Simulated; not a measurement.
# TiN2C2S2, PBEsol with spin-orbit coupling: a self-consistent calculation at fixed positions

Program: an electronic-structure code (development build), plane waves with its own PAW datasets. The cell is a known structure type with other elements put in, at an estimated volume. It was generated, and needn't be a real material.

## Input

Lengths are in Å, energies in eV and positions fractional. Keys for the starting density, mixing and convergence are left out.

```yaml
crystal:
  lattice:
    - [0.0, 3.96402988, 0.0]
    - [5.53242802, -1.98201545, 0.0]
    - [1.68025084, 0.0, -6.1218246]
  atoms:
    - { symbol: Ti, position: [0.0, 0.0, 0.0], spin: 1, spin_axis: [-0.30883, 0.4992, 0.80958] }
    - { symbol: "N", position: [0.8555, 0.711, 0.8277] }
    - { symbol: "N", position: [0.1445, 0.289, 0.1723] }
    - { symbol: C, position: [0.7535, 0.507, 0.7722] }
    - { symbol: C, position: [0.2465, 0.493, 0.2278] }
    - { symbol: S, position: [0.6257, 0.2514, 0.7279] }
    - { symbol: S, position: [0.3743, 0.7486, 0.2721] }
kpoints:
  mp_grid: { grid: [5, 4, 3], shift: [0.5, 0.0, 0.5] }
magnetization:
  noncollinear: true
  spin_orbit: true
scf:
  occupations: { method: cold, width: 0.0835 }
hamiltonian:
  pseudopotentials: { kind: paw_fr }
  xc: pbesol
basis:
  ecutwfc: 420
```

## Result

- Free energy: -5492.9334 eV per cell, -784.7048 eV per atom (its zero depends on the PAW datasets)
- Energy extrapolated to zero smearing: -5492.9330 eV per cell
- Valence electrons: 42
- k-points at the start of the run: 31
- Spin: spinor wavefunctions
- Total spin moment of the cell: about (-1.1, -0.6, 1.5) μB

Electrons near each atom are the smooth valence density's integral over a sphere (radii in Å: Ti 1.40, N 1.02, C 1.06, S 1.32). The spheres may overlap, only waves up to 11 Å⁻¹ are summed, and the values aren't ionic charges. The spin moments are the program's own, under a smooth weight round each atom that overlaps its neighbours', so an atom can show some of a neighbour's spin and they needn't add up to the total.

| Atom | Electrons | Spin moment (x, y, z), μB |
|---|---|---|
| Ti 1 | 10.70 | -0.73, -0.35, 0.98 |
| N 2 | 5.10 | -0.02, -0.01, 0.03 |
| N 3 | 5.10 | -0.02, -0.01, 0.03 |
| C 4 | 4.72 | -0.05, -0.02, 0.07 |
| C 5 | 4.72 | -0.05, -0.02, 0.07 |
| S 6 | 5.90 | -0.02, -0.01, 0.03 |
| S 7 | 5.90 | -0.02, -0.01, 0.03 |

Long-wave Fourier components of the smooth valence density, as its integral over the cell times exp(-iG·r), in electrons:

| h k l | d, Å | Re | Im |
|---|---|---|---|
| 0 0 1 | 6.122 | 14.2 | 0.00 |
| 0 1 0 | 5.335 | 1.10 | 0.00 |
| 0 1 1 | 4.683 | 8.21 | 0.00 |
| 1 -1 0 | 3.716 | 8.46 | 0.00 |
| 1 0 0 | 3.716 | 8.46 | 0.00 |
| 0 1 -1 | 3.580 | 6.79 | 0.00 |
| 1 -1 -1 | 3.315 | -3.61 | 0.00 |
| 1 0 1 | 3.315 | -3.61 | 0.00 |
| 0 0 2 | 3.061 | -5.80 | 0.00 |
| 1 -1 1 | 3.054 | 22.7 | 0.00 |
| 1 0 -1 | 3.054 | 22.7 | 0.00 |
| 0 1 2 | 3.023 | 5.68 | 0.00 |
| 0 2 1 | 2.724 | 8.02 | 0.00 |
| 0 2 0 | 2.668 | 0.77 | 0.00 |

This state isn't known to be the ground state.
